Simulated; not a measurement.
# FeNLi, a composed functional: a self-consistent calculation at fixed positions

Program: an electronic-structure code (development build), plane waves with its own PAW datasets. The cell is a known structure type with other elements put in, at an estimated volume. It was generated, and needn't be a real material.

## Input

Lengths are in Å, energies in eV and positions fractional. Keys for the starting density, mixing and convergence are left out.

```yaml
crystal:
  lattice:
    - [1.9042434, 3.29824288, 0.0]
    - [-1.9042434, 3.29824288, 0.0]
    - [0.0, 0.0, 3.58755822]
  atoms:
    - { symbol: Fe, position: [0.6667, 0.6666, 0.0] }
    - { symbol: "N", position: [0.6667, 0.6666, 0.5] }
    - { symbol: Li, position: [0.0, 0.0, 0.5] }
kpoints:
  mp_grid: { grid: [6, 6, 5], shift: [0.0, 0.0, 0.0] }
magnetization:
  spin_polarized: false
scf:
  occupations: { method: fermi_dirac }
  lower_state_search: "off"
hamiltonian:
  pseudopotentials: { kind: paw }
  xc: { exchange: { rpbe: 0.89, rpw86: 0.11 }, correlation: pbesol }
basis:
  ecutwfc: 420
```

## Result

- Free energy: -5084.5087 eV per cell, -1694.8362 eV per atom (its zero depends on the PAW datasets)
- Energy extrapolated to zero smearing: -5084.4331 eV per cell
- Valence electrons: 24
- k-points at the start of the run: 39
- Spin: not polarised

Electrons near each atom are the smooth valence density's integral over a sphere (radii in Å: Fe 1.40, N 1.02, Li 1.40). The spheres may overlap, only waves up to 11 Å⁻¹ are summed, and the values aren't ionic charges.

| Atom | Electrons |
|---|---|
| Fe 1 | 16.16 |
| N 2 | 4.89 |
| Li 3 | 2.85 |

Long-wave Fourier components of the smooth valence density, as its integral over the cell times exp(-iG·r), in electrons:

| h k l | d, Å | Re | Im |
|---|---|---|---|
| 0 0 1 | 3.588 | 6.57 | 0.00 |
| 0 1 0 | 3.298 | -5.85 | 13.5 |
| 1 1 0 | 3.298 | -5.84 | -13.5 |
| 1 0 0 | 3.298 | -5.84 | 13.5 |
| 0 1 1 | 2.428 | -5.24 | 6.22 |
| 0 1 -1 | 2.428 | -5.24 | 6.22 |
| 1 1 1 | 2.428 | -5.24 | -6.22 |
| 1 1 -1 | 2.428 | -5.24 | -6.22 |
| 1 0 1 | 2.428 | -5.24 | 6.22 |
| 1 0 -1 | 2.428 | -5.24 | 6.22 |
| 1 2 0 | 1.904 | 11.3 | 0.01 |
| 1 -1 0 | 1.904 | 11.3 | -0.01 |
| 2 1 0 | 1.904 | 11.3 | 0.00 |
| 0 0 2 | 1.794 | 10.5 | 0.00 |

This state isn't known to be the ground state.
